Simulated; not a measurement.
# Ru2Si2V, r2SCAN: a self-consistent calculation at fixed positions

Program: an electronic-structure code (development build), plane waves with its own PAW datasets. The cell is a known structure type with other elements put in, then strained and with its atoms displaced. It was generated, and needn't be a real material.

## Input

Lengths are in Å, energies in eV and positions fractional. Keys for the starting density, mixing and convergence are left out.

```yaml
crystal:
  lattice:
    - [0.004304, 3.880131, 0.002774]
    - [3.862141, 0.004304, -0.010501]
    - [1.94551, 1.938972, -4.536452]
  atoms:
    - { symbol: Ru, position: [0.736375, 0.270146, 0.492493] }
    - { symbol: Ru, position: [0.192113, 0.679924, 0.579381] }
    - { symbol: Si, position: [0.346104, 0.35271, 0.247861] }
    - { symbol: Si, position: [0.629194, 0.637492, 0.804234] }
    - { symbol: V, position: [0.046634, 0.012562, 0.981273] }
kpoints:
  mp_grid: { grid: [5, 5, 4], shift: [0.0, 0.5, 0.5] }
magnetization:
  spin_polarized: false
scf:
  occupations: { method: gaussian, width: 0.0335 }
  lower_state_search: "off"
hamiltonian:
  pseudopotentials: { kind: paw }
  xc: r2scan
basis:
  ecutwfc: 500
```

## Result

- Free energy: -15975.8675 eV per cell, -3195.1735 eV per atom (its zero depends on the PAW datasets)
- Energy extrapolated to zero smearing: -15975.8658 eV per cell
- Valence electrons: 53
- k-points at the start of the run: 50
- Spin: not polarised

Electrons near each atom are the smooth valence density's integral over a sphere (radii in Å: Ru 1.40, Si 1.40, V 1.40). The spheres may overlap, only waves up to 11 Å⁻¹ are summed, and the values aren't ionic charges.

| Atom | Electrons |
|---|---|
| Ru 1 | 15.77 |
| Ru 2 | 15.87 |
| Si 3 | 4.51 |
| Si 4 | 4.89 |
| V 5 | 11.95 |

Long-wave Fourier components of the smooth valence density, as its integral over the cell times exp(-iG·r), in electrons:

| h k l | d, Å | Re | Im |
|---|---|---|---|
| 0 0 1 | 4.532 | -12.7 | 6.61 |
| 1 0 0 | 3.569 | 9.84 | -2.17 |
| 1 0 1 | 3.565 | 9.19 | -1.40 |
| 0 1 1 | 3.560 | 6.52 | 0.73 |
| 0 1 0 | 3.546 | 0.95 | -1.78 |
| 1 1 1 | 2.740 | -8.30 | -4.84 |
| 1 -1 0 | 2.734 | -8.30 | -2.78 |
| 0 1 2 | 2.386 | 10.8 | -0.14 |
| 1 0 -1 | 2.386 | 1.31 | -5.32 |
| 1 0 2 | 2.382 | 1.23 | 0.88 |
| 0 1 -1 | 2.374 | 14.5 | 1.72 |
| 1 1 2 | 2.348 | 21.6 | -2.04 |
| 1 -1 -1 | 2.346 | 20.4 | 2.05 |
| 1 1 0 | 2.342 | 18.4 | 2.54 |

This state isn't known to be the ground state.
